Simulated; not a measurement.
# Zn2Te2N4H8, PBE: a self-consistent calculation at fixed positions

Program: an electronic-structure code (development build), plane waves with its own PAW datasets. The cell is a slab in vacuum. It was generated, and needn't be a real material.

## Input

Lengths are in Å, energies in eV and positions fractional. Keys for the starting density, mixing and convergence are left out.

```yaml
crystal:
  lattice:
    - [4.167576, 0.0, 0.0]
    - [0.006985, 6.859606, 0.0]
    - [0.0, 0.0, 21.82078942]
  atoms:
    - { symbol: Zn, position: [0.701093, 0.961585, 0.42400666] }
    - { symbol: Zn, position: [0.178484, 0.455387, 0.39102641] }
    - { symbol: Te, position: [0.703595, 0.334738, 0.4494039] }
    - { symbol: Te, position: [0.181553, 0.828337, 0.36772867] }
    - { symbol: "N", position: [0.693015, 0.838356, 0.50802427] }
    - { symbol: "N", position: [0.94074, 0.350897, 0.62946074] }
    - { symbol: H, position: [0.682609, 0.686918, 0.50738007] }
    - { symbol: H, position: [0.965446, 0.199327, 0.63227133] }
    - { symbol: H, position: [0.905009, 0.871248, 0.5305278] }
    - { symbol: H, position: [0.739993, 0.379653, 0.60733581] }
    - { symbol: "N", position: [0.441807, 0.901252, 0.5481141] }
    - { symbol: "N", position: [0.190017, 0.409814, 0.59050865] }
    - { symbol: H, position: [0.446281, 0.05317, 0.54327156] }
    - { symbol: H, position: [0.199099, 0.542881, 0.59676169] }
    - { symbol: H, position: [0.563614, 0.892108, 0.58787989] }
    - { symbol: H, position: [0.078765, 0.392922, 0.55368333] }
kpoints:
  mp_grid: { grid: [4, 3, 1], shift: [0.5, 0.5, 0.0] }
magnetization:
  spin_polarized: false
scf:
  occupations: { method: fermi_dirac }
hamiltonian:
  pseudopotentials: { kind: paw }
  xc: pbe
basis:
  ecutwfc: 420
```

## Result

- Free energy: -22261.6866 eV per cell, -1391.3554 eV per atom (its zero depends on the PAW datasets)
- Energy extrapolated to zero smearing: -22261.6866 eV per cell
- Valence electrons: 84
- k-points at the start of the run: 6
- Spin: not polarised

Electrons near each atom are the smooth valence density's integral over a sphere (radii in Å: Zn 1.40, Te 1.40, N 1.02, H 0.66). The spheres may overlap, only waves up to 11 Å⁻¹ are summed, and the values aren't ionic charges.

| Atom | Electrons |
|---|---|
| Zn 1 | 11.48 |
| Zn 2 | 11.19 |
| Te 3 | 14.25 |
| Te 4 | 14.22 |
| N 5 | 5.53 |
| N 6 | 5.57 |
| H 7 | 0.93 |
| H 8 | 0.93 |
| H 9 | 0.94 |
| H 10 | 1.04 |
| N 11 | 5.48 |
| N 12 | 5.75 |
| H 13 | 0.92 |
| H 14 | 1.18 |
| H 15 | 1.00 |
| H 16 | 1.16 |

Long-wave Fourier components of the smooth valence density, as its integral over the cell times exp(-iG·r), in electrons:

| h k l | d, Å | Re | Im |
|---|---|---|---|
| 0 0 1 | 21.821 | -69.6 | -18.4 |
| 0 0 2 | 10.910 | 34.6 | 27.5 |
| 0 0 3 | 7.274 | 2.21 | -24.3 |
| 0 1 0 | 6.860 | -1.07 | 0.15 |
| 0 1 1 | 6.544 | 8.86 | -3.09 |
| 0 1 -1 | 6.544 | -8.33 | 5.41 |
| 0 1 2 | 5.807 | -7.27 | 1.49 |
| 0 1 -2 | 5.807 | 11.2 | -8.71 |
| 0 0 4 | 5.455 | -24.4 | 13.0 |
| 0 1 3 | 4.990 | -4.55 | 2.25 |
| 0 1 -3 | 4.990 | -5.07 | 6.06 |
| 0 0 5 | 4.364 | 26.9 | -1.13 |
| 0 1 4 | 4.270 | 19.5 | -4.13 |
| 0 1 -4 | 4.270 | -5.69 | 1.81 |

This state isn't known to be the ground state.
